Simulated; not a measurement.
# Tl4Pb2Hf2S8, a composed functional: a self-consistent calculation at fixed positions

Program: an electronic-structure code (development build), plane waves with its own PAW datasets. The cell matches entry 4337051 of the Crystallography Open Database, at 1.026 times its volume per atom.

## Input

Lengths are in Å, energies in eV and positions fractional. Keys for the starting density, mixing and convergence are left out.

```yaml
crystal:
  lattice:
    - [0.0, 8.295525, 0.0]
    - [7.800597, -4.147763, 0.0]
    - [2.232828, 0.0, -6.388467]
  atoms:
    - { symbol: Tl, position: [0.62371, 0.49846, 0.76947] }
    - { symbol: Tl, position: [0.12525, 0.50154, 0.73053] }
    - { symbol: Tl, position: [0.37629, 0.50154, 0.23053] }
    - { symbol: Tl, position: [0.87475, 0.49846, 0.26947] }
    - { symbol: Pb, position: [0.62321, 0.0, 0.75] }
    - { symbol: Pb, position: [0.37679, 0.0, 0.25] }
    - { symbol: Hf, position: [0.12089, 0.0, 0.75] }
    - { symbol: Hf, position: [0.87911, 0.0, 0.25] }
    - { symbol: S, position: [0.1977, 0.1916, 0.9972] }
    - { symbol: S, position: [0.0061, 0.8084, 0.5028] }
    - { symbol: S, position: [0.8023, 0.8084, 0.0028] }
    - { symbol: S, position: [0.9939, 0.1916, 0.4972] }
    - { symbol: S, position: [0.4434, 0.2138, 0.5362] }
    - { symbol: S, position: [0.2296, 0.7862, 0.9638] }
    - { symbol: S, position: [0.5566, 0.7862, 0.4638] }
    - { symbol: S, position: [0.7704, 0.2138, 0.0362] }
kpoints:
  mp_grid: { grid: [3, 3, 3], shift: [0.0, 0.0, 0.0] }
magnetization:
  spin_polarized: false
scf:
  occupations: { method: fermi_dirac }
  lower_state_search: "off"
hamiltonian:
  pseudopotentials: { kind: paw }
  xc: { exchange: r2scan, correlation: pbe }
basis:
  ecutwfc: 500
```

## Result

- Free energy: -108391.4778 eV per cell, -6774.4674 eV per atom (its zero depends on the PAW datasets)
- Energy extrapolated to zero smearing: -108391.4778 eV per cell
- Valence electrons: 180
- k-points at the start of the run: 10
- Spin: not polarised

Electrons near each atom are the smooth valence density's integral over a sphere (radii in Å: Tl 1.40, Pb 1.40, Hf 1.40, S 1.32). The spheres may overlap, only waves up to 11 Å⁻¹ are summed, and the values aren't ionic charges.

| Atom | Electrons |
|---|---|
| Tl 1 | 11.15 |
| Tl 2 | 11.15 |
| Tl 3 | 11.15 |
| Tl 4 | 11.15 |
| Pb 5 | 11.81 |
| Pb 6 | 11.81 |
| Hf 7 | 23.79 |
| Hf 8 | 23.79 |
| S 9 | 5.41 |
| S 10 | 5.41 |
| S 11 | 5.41 |
| S 12 | 5.41 |
| S 13 | 5.35 |
| S 14 | 5.35 |
| S 15 | 5.35 |
| S 16 | 5.35 |

Long-wave Fourier components of the smooth valence density, as its integral over the cell times exp(-iG·r), in electrons:

| h k l | d, Å | Re | Im |
|---|---|---|---|
| 0 1 0 | 7.364 | 38.9 | 0.00 |
| 1 0 0 | 7.228 | 22.3 | 0.00 |
| 1 -1 0 | 7.228 | 22.3 | 0.00 |
| 1 0 1 | 5.225 | 18.2 | 0.00 |
| 1 -1 -1 | 5.225 | -18.2 | 0.00 |
| 1 0 -1 | 4.443 | -17.9 | 0.00 |
| 1 -1 1 | 4.443 | 17.9 | 0.00 |
| 1 1 0 | 4.225 | 16.8 | 0.00 |
| 1 -2 0 | 4.225 | 16.8 | 0.00 |
| 2 -1 0 | 4.148 | -0.62 | 0.00 |
| 1 -2 -1 | 4.100 | -18.8 | 0.00 |
| 1 1 1 | 4.100 | 18.8 | 0.00 |
| 0 2 0 | 3.682 | 66.4 | 0.00 |
| 2 0 0 | 3.614 | 2.52 | 0.00 |

This state isn't known to be the ground state.
